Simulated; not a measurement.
# Al2CuSe4Sr2Sn2H2Ga2, PBE: a self-consistent calculation at fixed positions

Program: an electronic-structure code (development build), plane waves with its own PAW datasets. The cell is a stack of two films. It was generated, and needn't be a real material.

## Input

Lengths are in Å, energies in eV and positions fractional. Keys for the starting density, mixing and convergence are left out.

```yaml
crystal:
  lattice:
    - [5.019955, 0.063927, 0.04504]
    - [0.068443, 5.354966, 0.093926]
    - [0.121103, 0.235881, 13.99404]
  atoms:
    - { symbol: Al, position: [0.855435, 0.049087, 0.160673] }
    - { symbol: Cu, position: [0.352582, 0.021603, 0.378711] }
    - { symbol: Se, position: [0.617356, 0.307385, 0.263992] }
    - { symbol: Se, position: [0.573454, 0.807693, 0.063098] }
    - { symbol: Se, position: [0.087562, 0.778014, 0.26231] }
    - { symbol: Se, position: [0.135447, 0.285188, 0.064167] }
    - { symbol: Al, position: [0.859611, 0.531281, 0.379599] }
    - { symbol: Sr, position: [0.764791, 0.49018, 0.667142] }
    - { symbol: Sr, position: [0.249633, 0.491711, 0.912743] }
    - { symbol: Sn, position: [0.761642, 0.946985, 0.494776] }
    - { symbol: Sn, position: [0.266105, 0.943017, 0.75026] }
    - { symbol: H, position: [0.256754, 0.424978, 0.582324] }
    - { symbol: H, position: [0.756699, 0.433211, 0.830613] }
    - { symbol: Ga, position: [0.273136, 0.086378, 0.580796] }
    - { symbol: Ga, position: [0.767632, 0.075128, 0.835992] }
kpoints:
  mp_grid: { grid: [4, 4, 2], shift: [0.5, 0.5, 0.5] }
magnetization:
  spin_polarized: false
scf:
  occupations: { method: fermi_dirac }
  lower_state_search: "off"
hamiltonian:
  pseudopotentials: { kind: paw }
  xc: pbe
basis:
  ecutwfc: 420
```

## Result

- Free energy: -56313.5216 eV per cell, -3754.2348 eV per atom (its zero depends on the PAW datasets)
- Energy extrapolated to zero smearing: -56313.4280 eV per cell
- Valence electrons: 165
- k-points at the start of the run: 16
- Spin: not polarised

Electrons near each atom are the smooth valence density's integral over a sphere (radii in Å: Al 1.40, Cu 1.40, Se 1.40, Sr 1.40, Sn 1.40, H 0.66, Ga 1.40). The spheres may overlap, only waves up to 11 Å⁻¹ are summed, and the values aren't ionic charges.

| Atom | Electrons |
|---|---|
| Al 1 | 2.43 |
| Cu 2 | 18.29 |
| Se 3 | 15.13 |
| Se 4 | 14.86 |
| Se 5 | 15.17 |
| Se 6 | 15.18 |
| Al 7 | 1.98 |
| Sr 8 | 8.00 |
| Sr 9 | 8.18 |
| Sn 10 | 12.21 |
| Sn 11 | 12.34 |
| H 12 | 0.62 |
| H 13 | 0.64 |
| Ga 14 | 12.03 |
| Ga 15 | 11.78 |

Long-wave Fourier components of the smooth valence density, as its integral over the cell times exp(-iG·r), in electrons:

| h k l | d, Å | Re | Im |
|---|---|---|---|
| 0 0 1 | 13.986 | -2.81 | -15.9 |
| 0 0 2 | 6.993 | -8.27 | 3.13 |
| 0 1 0 | 5.351 | 41.5 | -7.22 |
| 0 1 1 | 5.056 | -21.5 | 1.80 |
| 1 0 0 | 5.018 | -9.97 | -13.5 |
| 0 1 -1 | 4.942 | -27.3 | -2.64 |
| 1 0 1 | 4.749 | 2.57 | 6.50 |
| 1 0 -1 | 4.698 | 7.78 | -3.34 |
| 0 0 3 | 4.662 | 10.1 | -6.00 |
| 0 1 2 | 4.321 | 5.01 | 11.7 |
| 0 1 -2 | 4.182 | 3.88 | -15.3 |
| 1 0 2 | 4.110 | -3.92 | -8.03 |
| 1 0 -2 | 4.045 | -4.43 | 3.33 |
| 1 1 0 | 3.707 | -13.2 | -10.1 |

This state isn't known to be the ground state.
